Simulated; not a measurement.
# FeNi, revPBE with spin-orbit coupling: a self-consistent calculation at fixed positions

Program: an electronic-structure code (development build), plane waves with its own PAW datasets. The cell is a known structure type with other elements put in, at an estimated volume. It was generated, and needn't be a real material.

## Input

Lengths are in Å, energies in eV and positions fractional. Keys for the starting density, mixing and convergence are left out.

```yaml
crystal:
  lattice:
    - [2.4620076, 0.0, 0.0]
    - [0.0, 2.4620076, 0.0]
    - [0.0, 0.0, 3.48180454]
  atoms:
    - { symbol: Fe, position: [0.0, 0.0, 0.0], spin: 3.17, spin_axis: [0.0, 0.0, 1.0] }
    - { symbol: Ni, position: [0.5, 0.5, 0.5], spin: 1.58, spin_axis: [1.0, 0.0, 0.0] }
kpoints:
  mp_grid: { grid: [7, 7, 5], shift: [0.0, 0.0, 0.0] }
magnetization:
  noncollinear: true
  spin_orbit: true
scf:
  occupations: { method: fermi_dirac }
hamiltonian:
  pseudopotentials: { kind: paw_fr }
  xc: revpbe
basis:
  ecutwfc: 420
```

## Result

The moments were held by a constraint that the input above leaves out: spin_locking {"lock_directions": true}.

- Free energy: -10327.5855 eV per cell, -5163.7927 eV per atom (its zero depends on the PAW datasets)
- Energy extrapolated to zero smearing: -10327.5393 eV per cell
- Valence electrons: 34
- k-points at the start of the run: 72
- Spin: spinor wavefunctions
- Total spin moment of the cell: about (0.0, 0.0, 2.4) μB

Electrons near each atom are the smooth valence density's integral over a sphere (radii in Å: Fe 1.40, Ni 1.38). The spheres may overlap, only waves up to 11 Å⁻¹ are summed, and the values aren't ionic charges. The spin moments are the program's own, under a smooth weight round each atom that overlaps its neighbours', so an atom can show some of a neighbour's spin and they needn't add up to the total.

| Atom | Electrons | Spin moment (x, y, z), μB |
|---|---|---|
| Fe 1 | 16.21 | 0.00, 0.00, 2.35 |
| Ni 2 | 18.25 | 0.00, 0.00, 0.06 |

Long-wave Fourier components of the smooth valence density, as its integral over the cell times exp(-iG·r), in electrons:

| h k l | d, Å | Re | Im |
|---|---|---|---|
| 0 0 1 | 3.482 | -2.17 | 0.00 |
| 0 1 0 | 2.462 | -2.18 | 0.00 |
| 1 0 0 | 2.462 | -2.18 | 0.00 |
| 0 1 1 | 2.010 | 18.9 | 0.00 |
| 0 1 -1 | 2.010 | 18.9 | 0.00 |
| 1 0 1 | 2.010 | 18.9 | 0.00 |
| 1 0 -1 | 2.010 | 18.9 | 0.00 |
| 0 0 2 | 1.741 | 16.4 | 0.00 |
| 1 1 0 | 1.741 | 16.4 | 0.00 |
| 1 -1 0 | 1.741 | 16.4 | 0.00 |
| 1 1 1 | 1.557 | -1.91 | 0.00 |
| 1 1 -1 | 1.557 | -1.91 | 0.00 |
| 1 -1 1 | 1.557 | -1.91 | 0.00 |
| 1 -1 -1 | 1.557 | -1.91 | 0.00 |
